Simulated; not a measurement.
# Se4Tb2, a composed functional: a self-consistent calculation at fixed positions

Program: an electronic-structure code (development build), plane waves with its own PAW datasets. The cell is a known structure type with other elements put in, at an estimated volume. It was generated, and needn't be a real material.

## Input

Lengths are in Å, energies in eV and positions fractional. Keys for the starting density, mixing and convergence are left out.

```yaml
crystal:
  lattice:
    - [4.151582, 0.0, 0.0]
    - [0.0, 4.151582, 0.0]
    - [0.0, 0.0, 8.470242]
  atoms:
    - { symbol: Se, position: [0.0, 0.0, 0.0] }
    - { symbol: Se, position: [0.5, 0.5, 0.0] }
    - { symbol: Se, position: [0.5, 0.0, 0.63] }
    - { symbol: Se, position: [0.0, 0.5, 0.37] }
    - { symbol: Tb, position: [0.5, 0.0, 0.27] }
    - { symbol: Tb, position: [0.0, 0.5, 0.73] }
kpoints:
  mp_grid: { grid: [4, 4, 2], shift: [0.5, 0.5, 0.0] }
magnetization:
  spin_polarized: false
scf:
  occupations: { method: fermi_dirac }
  lower_state_search: "off"
hamiltonian:
  pseudopotentials: { kind: paw }
  xc: { exchange: { slater: 0.52, rpbe: 0.48 }, correlation: lyp }
basis:
  ecutwfc: 420
```

## Result

- Free energy: -41213.1150 eV per cell, -6868.8525 eV per atom (its zero depends on the PAW datasets)
- Energy extrapolated to zero smearing: -41212.2852 eV per cell
- Valence electrons: 102
- k-points at the start of the run: 6
- Spin: not polarised

Electrons near each atom are the smooth valence density's integral over a sphere (radii in Å: Se 1.40, Tb 1.40). The spheres may overlap, only waves up to 11 Å⁻¹ are summed, and the values aren't ionic charges.

| Atom | Electrons |
|---|---|
| Se 1 | 14.89 |
| Se 2 | 14.89 |
| Se 3 | 15.00 |
| Se 4 | 15.00 |
| Tb 5 | 16.81 |
| Tb 6 | 16.81 |

Long-wave Fourier components of the smooth valence density, as its integral over the cell times exp(-iG·r), in electrons:

| h k l | d, Å | Re | Im |
|---|---|---|---|
| 0 0 1 | 8.470 | 5.03 | 0.00 |
| 0 0 2 | 4.235 | -3.55 | 0.00 |
| 0 1 1 | 3.728 | 0.00 | -8.54 |
| 0 1 -1 | 3.728 | 0.00 | 8.54 |
| 1 0 1 | 3.728 | 0.00 | 8.54 |
| 1 0 -1 | 3.728 | 0.00 | -8.54 |
| 0 1 2 | 2.965 | 0.00 | -15.9 |
| 0 1 -2 | 2.965 | 0.00 | 15.9 |
| 1 0 2 | 2.965 | 0.00 | 15.9 |
| 1 0 -2 | 2.965 | 0.00 | -15.9 |
| 1 1 0 | 2.936 | -22.9 | 0.00 |
| 1 -1 0 | 2.936 | -22.9 | 0.00 |
| 0 0 3 | 2.823 | 44.9 | 0.00 |
| 1 1 1 | 2.774 | 37.5 | 0.00 |

This state isn't known to be the ground state.
